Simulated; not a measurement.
# Sb2CrSm6, r2SCAN: a self-consistent calculation at fixed positions

Program: an electronic-structure code (development build), plane waves with its own PAW datasets. The cell is a known structure type with other elements put in, at an estimated volume. It was generated, and needn't be a real material.

## Input

Lengths are in Å, energies in eV and positions fractional. Keys for the starting density, mixing and convergence are left out.

```yaml
crystal:
  lattice:
    - [4.14919032, 7.1866036, 0.0]
    - [-4.14919032, 7.1866036, 0.0]
    - [0.0, 0.0, 4.23280641]
  atoms:
    - { symbol: Sb, position: [0.3333, 0.3334, 0.0] }
    - { symbol: Sb, position: [0.6667, 0.6666, 0.0] }
    - { symbol: Cr, position: [0.0, 0.0, 0.5] }
    - { symbol: Sm, position: [0.599, 0.401, 0.5] }
    - { symbol: Sm, position: [0.401, 0.0, 0.5] }
    - { symbol: Sm, position: [0.0, 0.599, 0.5] }
    - { symbol: Sm, position: [0.24, 0.76, 0.0] }
    - { symbol: Sm, position: [0.76, 0.0, 0.0] }
    - { symbol: Sm, position: [0.0, 0.24, 0.0] }
kpoints:
  mp_grid: { grid: [3, 3, 4], shift: [0.0, 0.0, 0.5] }
magnetization:
  spin_polarized: false
scf:
  occupations: { method: fermi_dirac }
hamiltonian:
  pseudopotentials: { kind: paw }
  xc: r2scan
basis:
  ecutwfc: 500
```

## Result

- Free energy: -65903.3397 eV per cell, -7322.5933 eV per atom (its zero depends on the PAW datasets)
- Energy extrapolated to zero smearing: -65902.8735 eV per cell
- Valence electrons: 140
- k-points at the start of the run: 18 (the crystal's symmetry wasn't imposed)
- Spin: not polarised

Electrons near each atom are the smooth valence density's integral over a sphere (radii in Å: Sb 1.40, Cr 1.40, Sm 1.40). The spheres may overlap, only waves up to 11 Å⁻¹ are summed, and the values aren't ionic charges.

| Atom | Electrons |
|---|---|
| Sb 1 | 13.31 |
| Sb 2 | 13.32 |
| Cr 3 | 13.30 |
| Sm 4 | 13.71 |
| Sm 5 | 13.71 |
| Sm 6 | 13.71 |
| Sm 7 | 13.82 |
| Sm 8 | 13.81 |
| Sm 9 | 13.82 |

Long-wave Fourier components of the smooth valence density, as its integral over the cell times exp(-iG·r), in electrons:

| h k l | d, Å | Re | Im |
|---|---|---|---|
| 1 0 0 | 7.187 | 6.62 | 0.00 |
| 0 1 0 | 7.187 | 6.61 | 0.00 |
| 1 1 0 | 7.187 | 6.62 | 0.00 |
| 0 0 1 | 4.233 | 11.3 | 0.00 |
| 1 -1 0 | 4.149 | 9.46 | -2.75 |
| 2 1 0 | 4.149 | 9.46 | 2.74 |
| 1 2 0 | 4.149 | 9.46 | -2.74 |
| 0 1 1 | 3.647 | -3.02 | 0.00 |
| 0 1 -1 | 3.647 | -3.03 | 0.01 |
| 1 0 1 | 3.647 | -3.00 | 0.00 |
| 1 0 -1 | 3.647 | -3.02 | 0.01 |
| 1 1 1 | 3.647 | -3.01 | -0.01 |
| 1 1 -1 | 3.647 | -3.02 | 0.00 |
| 2 0 0 | 3.593 | 6.88 | 0.00 |

This state isn't known to be the ground state.
